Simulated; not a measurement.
# Sn2, r2SCAN with spin-orbit coupling: a self-consistent calculation at fixed positions

Program: an electronic-structure code (development build), plane waves with its own PAW datasets. The cell matches entry 7222459 of the Crystallography Open Database, at 0.994 times its volume per atom.

## Input

Lengths are in Å, energies in eV and positions fractional. Keys for the starting density, mixing and convergence are left out.

```yaml
crystal:
  lattice:
    - [0.0, 3.22683, 3.22683]
    - [0.0, -3.22683, 3.22683]
    - [3.227069, 3.22683, 0.0]
  atoms:
    - { symbol: Sn, position: [0.0, 0.0, 0.0] }
    - { symbol: Sn, position: [0.25, 0.25, 0.5] }
kpoints:
  mp_grid: { grid: [5, 5, 6], shift: [0.5, 0.5, 0.0] }
magnetization:
  noncollinear: true
  spin_orbit: true
scf:
  occupations: { method: fermi_dirac, width: 0.104 }
hamiltonian:
  pseudopotentials: { kind: paw_fr }
  xc: r2scan
basis:
  ecutwfc: 500
```

## Result

- Free energy: -12056.8708 eV per cell, -6028.4354 eV per atom (its zero depends on the PAW datasets)
- Energy extrapolated to zero smearing: -12056.8705 eV per cell
- Valence electrons: 28
- k-points at the start of the run: 48
- Spin: spinor wavefunctions, with every site's spin moment under 0.01 μB

Electrons near each atom are the smooth valence density's integral over a sphere (radii in Å: Sn 1.40). The spheres may overlap, only waves up to 11 Å⁻¹ are summed, and the values aren't ionic charges.

| Atom | Electrons |
|---|---|
| Sn 1 | 12.33 |
| Sn 2 | 12.33 |

Long-wave Fourier components of the smooth valence density, as its integral over the cell times exp(-iG·r), in electrons:

| h k l | d, Å | Re | Im |
|---|---|---|---|
| 0 1 0 | 3.726 | 9.61 | -9.61 |
| 0 1 -1 | 3.726 | 9.62 | 9.62 |
| 1 0 0 | 3.726 | 9.61 | -9.61 |
| 1 0 1 | 3.726 | 9.62 | 9.62 |
| 1 1 1 | 2.282 | 12.3 | 0.00 |
| 1 1 -1 | 2.282 | 12.3 | 0.00 |
| 1 -1 0 | 2.282 | 12.3 | 0.00 |
| 1 -1 2 | 2.282 | 12.3 | 0.00 |
| 0 2 -1 | 2.282 | 12.3 | 0.00 |
| 2 0 1 | 2.282 | 12.3 | 0.00 |
| 0 1 1 | 1.946 | 4.96 | 4.96 |
| 0 1 -2 | 1.946 | 4.96 | -4.96 |
| 1 0 2 | 1.946 | 4.96 | -4.96 |
| 1 0 -1 | 1.946 | 4.96 | 4.96 |

This state isn't known to be the ground state.
